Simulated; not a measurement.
# O10Sn4P2, r2SCAN: a self-consistent calculation at fixed positions

Program: an electronic-structure code (development build), plane waves with its own PAW datasets. The cell is a known structure type with other elements put in, at an estimated volume. It was generated, and needn't be a real material.

## Input

Lengths are in Å, energies in eV and positions fractional. Keys for the starting density, mixing and convergence are left out.

```yaml
crystal:
  lattice:
    - [5.250333, 0.0, 0.0]
    - [-0.638177, 6.326631, 0.0]
    - [-2.24677, -2.315528, 6.018149]
  atoms:
    - { symbol: O, position: [0.0558, 0.9355, 0.2233] }
    - { symbol: O, position: [0.9442, 0.0645, 0.7767] }
    - { symbol: O, position: [0.2441, 0.5148, 0.9643] }
    - { symbol: O, position: [0.7559, 0.4852, 0.0357] }
    - { symbol: Sn, position: [0.16654, 0.63122, 0.27065] }
    - { symbol: Sn, position: [0.83346, 0.36878, 0.72935] }
    - { symbol: O, position: [0.9201, 0.2669, 0.4366] }
    - { symbol: O, position: [0.0799, 0.7331, 0.5634] }
    - { symbol: P, position: [0.16609, 0.18008, 0.39506] }
    - { symbol: P, position: [0.83391, 0.81992, 0.60494] }
    - { symbol: O, position: [0.292, 0.3259, 0.2886] }
    - { symbol: O, position: [0.708, 0.6741, 0.7114] }
    - { symbol: O, position: [0.3994, 0.1936, 0.6106] }
    - { symbol: O, position: [0.6006, 0.8064, 0.3894] }
    - { symbol: Sn, position: [0.5663, 0.78847, 0.0107] }
    - { symbol: Sn, position: [0.4337, 0.21153, 0.9893] }
kpoints:
  mp_grid: { grid: [4, 3, 3], shift: [0.0, 0.5, 0.0] }
magnetization:
  spin_polarized: false
scf:
  occupations: { method: fermi_dirac }
  lower_state_search: "off"
hamiltonian:
  pseudopotentials: { kind: paw }
  xc: r2scan
basis:
  ecutwfc: 500
```

## Result

- Free energy: -31359.7356 eV per cell, -1959.9835 eV per atom (its zero depends on the PAW datasets)
- Energy extrapolated to zero smearing: -31359.6853 eV per cell
- Valence electrons: 126
- k-points at the start of the run: 19
- Spin: not polarised

Electrons near each atom are the smooth valence density's integral over a sphere (radii in Å: O 0.95, Sn 1.40, P 1.39). The spheres may overlap, only waves up to 11 Å⁻¹ are summed, and the values aren't ionic charges.

| Atom | Electrons |
|---|---|
| O 1 | 5.95 |
| O 2 | 5.95 |
| O 3 | 5.77 |
| O 4 | 5.77 |
| Sn 5 | 12.43 |
| Sn 6 | 12.43 |
| O 7 | 5.95 |
| O 8 | 5.95 |
| P 9 | 9.64 |
| P 10 | 9.64 |
| O 11 | 5.95 |
| O 12 | 5.95 |
| O 13 | 5.93 |
| O 14 | 5.93 |
| Sn 15 | 12.19 |
| Sn 16 | 12.19 |

Long-wave Fourier components of the smooth valence density, as its integral over the cell times exp(-iG·r), in electrons:

| h k l | d, Å | Re | Im |
|---|---|---|---|
| 0 0 1 | 6.018 | 5.94 | 0.00 |
| 0 1 0 | 5.905 | -10.4 | 0.00 |
| 0 1 -1 | 5.264 | -15.5 | 0.00 |
| 1 0 0 | 4.833 | 2.51 | 0.00 |
| 1 0 -1 | 4.750 | 3.43 | 0.00 |
| 1 -1 0 | 4.231 | 2.19 | 0.00 |
| 1 1 -1 | 3.823 | -16.1 | 0.00 |
| 0 1 1 | 3.615 | 5.60 | 0.00 |
| 1 -1 -1 | 3.590 | -5.07 | 0.00 |
| 1 1 0 | 3.388 | -9.21 | 0.00 |
| 1 -1 1 | 3.345 | 10.5 | 0.00 |
| 1 0 1 | 3.219 | -38.1 | 0.00 |
| 0 1 -2 | 3.183 | -1.89 | 0.00 |
| 1 0 -2 | 3.145 | -30.5 | 0.00 |

This state isn't known to be the ground state.
